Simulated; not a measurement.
# CrW, PBE: a self-consistent calculation at fixed positions

Program: an electronic-structure code (development build), plane waves with its own PAW datasets. The cell is a known structure type with other elements put in, at an estimated volume. It was generated, and needn't be a real material.

## Input

Lengths are in Å, energies in eV and positions fractional. Keys for the starting density, mixing and convergence are left out.

```yaml
crystal:
  lattice:
    - [0.0, 2.337463, 2.337463]
    - [2.337463, 0.0, 2.337463]
    - [2.337463, 2.337463, 0.0]
  atoms:
    - { symbol: Cr, position: [0.0, 0.0, 0.0] }
    - { symbol: W, position: [0.5, 0.5, 0.5] }
kpoints:
  mp_grid: { grid: [7, 7, 7], shift: [0.0, 0.0, 0.0] }
magnetization:
  spin_polarized: false
scf:
  occupations: { method: gaussian, width: 0.1327 }
  lower_state_search: "off"
hamiltonian:
  pseudopotentials: { kind: paw }
  xc: pbe
basis:
  ecutwfc: 420
```

## Result

- Free energy: -13759.4114 eV per cell, -6879.7057 eV per atom (its zero depends on the PAW datasets)
- Energy extrapolated to zero smearing: -13759.4054 eV per cell
- Valence electrons: 28
- k-points at the start of the run: 20
- Spin: not polarised

Electrons near each atom are the smooth valence density's integral over a sphere (radii in Å: Cr 1.40, W 1.40). The spheres may overlap, only waves up to 11 Å⁻¹ are summed, and the values aren't ionic charges.

| Atom | Electrons |
|---|---|
| Cr 1 | 14.83 |
| W 2 | 13.17 |

Long-wave Fourier components of the smooth valence density, as its integral over the cell times exp(-iG·r), in electrons:

| h k l | d, Å | Re | Im |
|---|---|---|---|
| 0 0 1 | 2.699 | 2.31 | 0.00 |
| 0 1 0 | 2.699 | 2.31 | 0.00 |
| 1 0 0 | 2.699 | 2.31 | 0.00 |
| 1 1 1 | 2.699 | 2.31 | 0.00 |
| 0 1 1 | 2.337 | 13.0 | 0.00 |
| 1 0 1 | 2.337 | 13.0 | 0.00 |
| 1 1 0 | 2.337 | 13.0 | 0.00 |
| 0 1 -1 | 1.653 | 7.64 | 0.00 |
| 1 0 -1 | 1.653 | 7.64 | 0.00 |
| 1 1 2 | 1.653 | 7.64 | 0.00 |
| 1 2 1 | 1.653 | 7.64 | 0.00 |
| 1 -1 0 | 1.653 | 7.64 | 0.00 |
| 2 1 1 | 1.653 | 7.64 | 0.00 |
| 0 1 2 | 1.409 | 2.56 | 0.00 |

This state isn't known to be the ground state.
